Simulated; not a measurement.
# Zn2Cu4Si2S8, PBE: a self-consistent calculation at fixed positions

Program: an electronic-structure code (development build), plane waves with its own PAW datasets. The cell is a known structure type with other elements put in, then strained and with its atoms displaced. It was generated, and needn't be a real material.

## Input

Lengths are in Å, energies in eV and positions fractional. Keys for the starting density, mixing and convergence are left out.

```yaml
crystal:
  lattice:
    - [7.416005, -0.067047, -0.14004]
    - [-0.057108, 6.335802, -0.155812]
    - [-0.115021, -0.150247, 6.165947]
  atoms:
    - { symbol: Zn, position: [0.98709, 0.355847, 0.842775] }
    - { symbol: Zn, position: [0.493896, 0.62958, 0.387738] }
    - { symbol: Cu, position: [0.249185, 0.141466, 0.367535] }
    - { symbol: Cu, position: [0.245409, 0.802528, 0.860837] }
    - { symbol: Cu, position: [0.747031, 0.192606, 0.36003] }
    - { symbol: Cu, position: [0.721172, 0.795823, 0.902957] }
    - { symbol: Si, position: [0.003368, 0.651588, 0.36267] }
    - { symbol: Si, position: [0.517177, 0.320971, 0.881111] }
    - { symbol: S, position: [0.99458, 0.369164, 0.427749] }
    - { symbol: S, position: [0.470776, 0.614754, 0.965056] }
    - { symbol: S, position: [0.998185, 0.700983, 0.003052] }
    - { symbol: S, position: [0.504108, 0.280434, 0.50188] }
    - { symbol: S, position: [0.279791, 0.153716, 0.985757] }
    - { symbol: S, position: [0.234159, 0.82083, 0.500683] }
    - { symbol: S, position: [0.739358, 0.160993, 0.010543] }
    - { symbol: S, position: [0.781375, 0.826762, 0.505377] }
kpoints:
  mp_grid: { grid: [3, 3, 3], shift: [0.0, 0.5, 0.0] }
magnetization:
  spin_polarized: false
scf:
  occupations: { method: fermi_dirac }
  lower_state_search: "off"
hamiltonian:
  pseudopotentials: { kind: paw }
  xc: pbe
basis:
  ecutwfc: 420
```

## Result

- Free energy: -41632.9685 eV per cell, -2602.0605 eV per atom (its zero depends on the PAW datasets)
- Energy extrapolated to zero smearing: -41632.9682 eV per cell
- Valence electrons: 156
- k-points at the start of the run: 14
- Spin: not polarised

Electrons near each atom are the smooth valence density's integral over a sphere (radii in Å: Zn 1.40, Cu 1.40, Si 1.40, S 1.32). The spheres may overlap, only waves up to 11 Å⁻¹ are summed, and the values aren't ionic charges.

| Atom | Electrons |
|---|---|
| Zn 1 | 11.04 |
| Zn 2 | 11.17 |
| Cu 3 | 18.81 |
| Cu 4 | 19.06 |
| Cu 5 | 19.16 |
| Cu 6 | 18.73 |
| Si 7 | 4.40 |
| Si 8 | 4.19 |
| S 9 | 5.85 |
| S 10 | 5.79 |
| S 11 | 5.59 |
| S 12 | 5.63 |
| S 13 | 5.46 |
| S 14 | 5.61 |
| S 15 | 5.61 |
| S 16 | 5.41 |

Long-wave Fourier components of the smooth valence density, as its integral over the cell times exp(-iG·r), in electrons:

| h k l | d, Å | Re | Im |
|---|---|---|---|
| 1 0 0 | 7.411 | -2.70 | -0.14 |
| 0 1 0 | 6.329 | 11.5 | 2.63 |
| 0 0 1 | 6.157 | 0.97 | -2.06 |
| 1 -1 0 | 4.860 | -5.53 | 3.67 |
| 1 0 -1 | 4.827 | 2.63 | -4.00 |
| 1 1 0 | 4.767 | 4.14 | -14.4 |
| 1 0 1 | 4.649 | 9.89 | 11.0 |
| 0 1 -1 | 4.527 | 29.3 | 33.7 |
| 0 1 1 | 4.308 | -32.3 | 23.4 |
| 1 1 -1 | 3.888 | -10.2 | 8.18 |
| 1 -1 1 | 3.839 | -5.44 | -2.49 |
| 1 -1 -1 | 3.791 | 1.38 | 11.2 |
| 2 0 0 | 3.705 | -40.4 | -2.59 |
| 1 1 1 | 3.662 | -7.30 | -3.47 |

This state isn't known to be the ground state.
